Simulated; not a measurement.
# Te4Au2Cl2, r2SCAN: a self-consistent calculation at fixed positions

Program: an electronic-structure code (development build), plane waves with its own PAW datasets. The cell is strained, with displaced atoms. It was generated, and needn't be a real material.

## Input

Lengths are in Å, energies in eV and positions fractional. Keys for the starting density, mixing and convergence are left out.

```yaml
crystal:
  lattice:
    - [3.888815, 0.004032, 0.033194]
    - [1.938456, -5.79831, 0.029675]
    - [-0.072441, 0.019336, -8.657757]
  atoms:
    - { symbol: Te, position: [0.688323, 0.759675, 0.943596] }
    - { symbol: Te, position: [0.410902, 0.209287, 0.445231] }
    - { symbol: Te, position: [0.391003, 0.199155, 0.053543] }
    - { symbol: Te, position: [0.539654, 0.800875, 0.574712] }
    - { symbol: Au, position: [0.050363, 0.819386, 0.737668] }
    - { symbol: Au, position: [0.893607, 0.185953, 0.242128] }
    - { symbol: Cl, position: [0.829111, 0.347867, 0.800045] }
    - { symbol: Cl, position: [0.214876, 0.651588, 0.276298] }
kpoints:
  mp_grid: { grid: [5, 3, 2], shift: [0.5, 0.5, 0.5] }
magnetization:
  spin_polarized: false
scf:
  occupations: { method: gaussian, width: 0.1396 }
  lower_state_search: "off"
hamiltonian:
  pseudopotentials: { kind: paw }
  xc: r2scan
basis:
  ecutwfc: 500
```

## Result

- Free energy: -56473.2367 eV per cell, -7059.1546 eV per atom (its zero depends on the PAW datasets)
- Energy extrapolated to zero smearing: -56473.2355 eV per cell
- Valence electrons: 116
- k-points at the start of the run: 15
- Spin: not polarised

Electrons near each atom are the smooth valence density's integral over a sphere (radii in Å: Te 1.40, Au 1.40, Cl 1.28). The spheres may overlap, only waves up to 11 Å⁻¹ are summed, and the values aren't ionic charges.

| Atom | Electrons |
|---|---|
| Te 1 | 14.22 |
| Te 2 | 14.19 |
| Te 3 | 14.23 |
| Te 4 | 14.42 |
| Au 5 | 18.37 |
| Au 6 | 18.12 |
| Cl 7 | 6.24 |
| Cl 8 | 6.19 |

Long-wave Fourier components of the smooth valence density, as its integral over the cell times exp(-iG·r), in electrons:

| h k l | d, Å | Re | Im |
|---|---|---|---|
| 0 0 1 | 8.657 | 1.15 | 1.63 |
| 0 1 0 | 5.800 | 19.2 | 0.18 |
| 0 1 -1 | 4.829 | 34.7 | -2.85 |
| 0 1 1 | 4.809 | -40.1 | -2.31 |
| 0 0 2 | 4.328 | -3.66 | -0.87 |
| 1 0 0 | 3.689 | -5.63 | 3.86 |
| 1 1 0 | 3.684 | -7.10 | 3.40 |
| 0 1 -2 | 3.477 | -2.25 | 4.15 |
| 0 1 2 | 3.462 | 3.68 | -8.16 |
| 1 0 -1 | 3.412 | 9.72 | 5.35 |
| 1 1 -1 | 3.412 | -5.48 | 4.57 |
| 1 0 1 | 3.376 | 2.11 | 10.8 |
| 1 1 1 | 3.369 | -5.09 | -3.44 |
| 0 2 0 | 2.900 | -49.0 | -2.83 |

This state isn't known to be the ground state.
